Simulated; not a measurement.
# Cu2F4, PBEsol: a self-consistent calculation at fixed positions

Program: an electronic-structure code (development build), plane waves with its own PAW datasets. The cell is a known structure type with other elements put in, at an estimated volume. It was generated, and needn't be a real material.

## Input

Lengths are in Å, energies in eV and positions fractional. Keys for the starting density, mixing and convergence are left out.

```yaml
crystal:
  lattice:
    - [4.78349743, 0.0, 0.0]
    - [0.0, 4.78349743, 0.0]
    - [0.0, 0.0, 3.14444005]
  atoms:
    - { symbol: Cu, position: [0.0, 0.0, 0.0], spin: 1.0 }
    - { symbol: Cu, position: [0.5, 0.5, 0.5], spin: -1.0 }
    - { symbol: F, position: [0.304, 0.304, 0.0] }
    - { symbol: F, position: [0.696, 0.696, 0.0] }
    - { symbol: F, position: [0.804, 0.196, 0.5] }
    - { symbol: F, position: [0.196, 0.804, 0.5] }
kpoints:
  mp_grid: { grid: [4, 4, 6], shift: [0.0, 0.0, 0.0] }
magnetization:
  spin_polarized: true
scf:
  occupations: { method: fermi_dirac, width: 0.0487 }
hamiltonian:
  pseudopotentials: { kind: paw }
  xc: pbesol
basis:
  ecutwfc: 420
```

## Result

- Free energy: -16376.8534 eV per cell, -2729.4756 eV per atom (its zero depends on the PAW datasets)
- Energy extrapolated to zero smearing: -16376.8445 eV per cell
- Valence electrons: 66
- k-points at the start of the run: 28
- Spin: collinear
- Total spin moment of the cell: about -2.0 μB

Electrons near each atom are the smooth valence density's integral over a sphere (radii in Å: Cu 1.40, F 0.96). The spheres may overlap, only waves up to 11 Å⁻¹ are summed, and the values aren't ionic charges. The spin moments are the program's own, from other spheres that don't overlap.

| Atom | Electrons | Spin moment, μB |
|---|---|---|
| Cu 1 | 18.53 | -0.73 |
| Cu 2 | 18.53 | -0.73 |
| F 3 | 6.69 | -0.14 |
| F 4 | 6.69 | -0.14 |
| F 5 | 6.69 | -0.14 |
| F 6 | 6.69 | -0.14 |

Long-wave Fourier components of the smooth valence density, as its integral over the cell times exp(-iG·r), in electrons:

| h k l | d, Å | Re | Im |
|---|---|---|---|
| 1 1 0 | 3.382 | 32.6 | 0.00 |
| 1 -1 0 | 3.382 | 32.6 | 0.00 |
| 0 1 1 | 2.628 | 20.4 | 0.00 |
| 0 1 -1 | 2.628 | 20.4 | 0.00 |
| 1 0 1 | 2.628 | 20.4 | 0.00 |
| 1 0 -1 | 2.628 | 20.4 | 0.00 |
| 0 2 0 | 2.392 | 11.2 | 0.00 |
| 2 0 0 | 2.392 | 11.2 | 0.00 |
| 1 1 1 | 2.303 | -16.2 | 0.00 |
| 1 1 -1 | 2.303 | -16.2 | 0.00 |
| 1 -1 1 | 2.303 | 16.2 | 0.00 |
| 1 -1 -1 | 2.303 | 16.2 | 0.00 |
| 1 2 0 | 2.139 | 10.0 | 0.00 |
| 1 -2 0 | 2.139 | -10.0 | 0.00 |

This state isn't known to be the ground state.
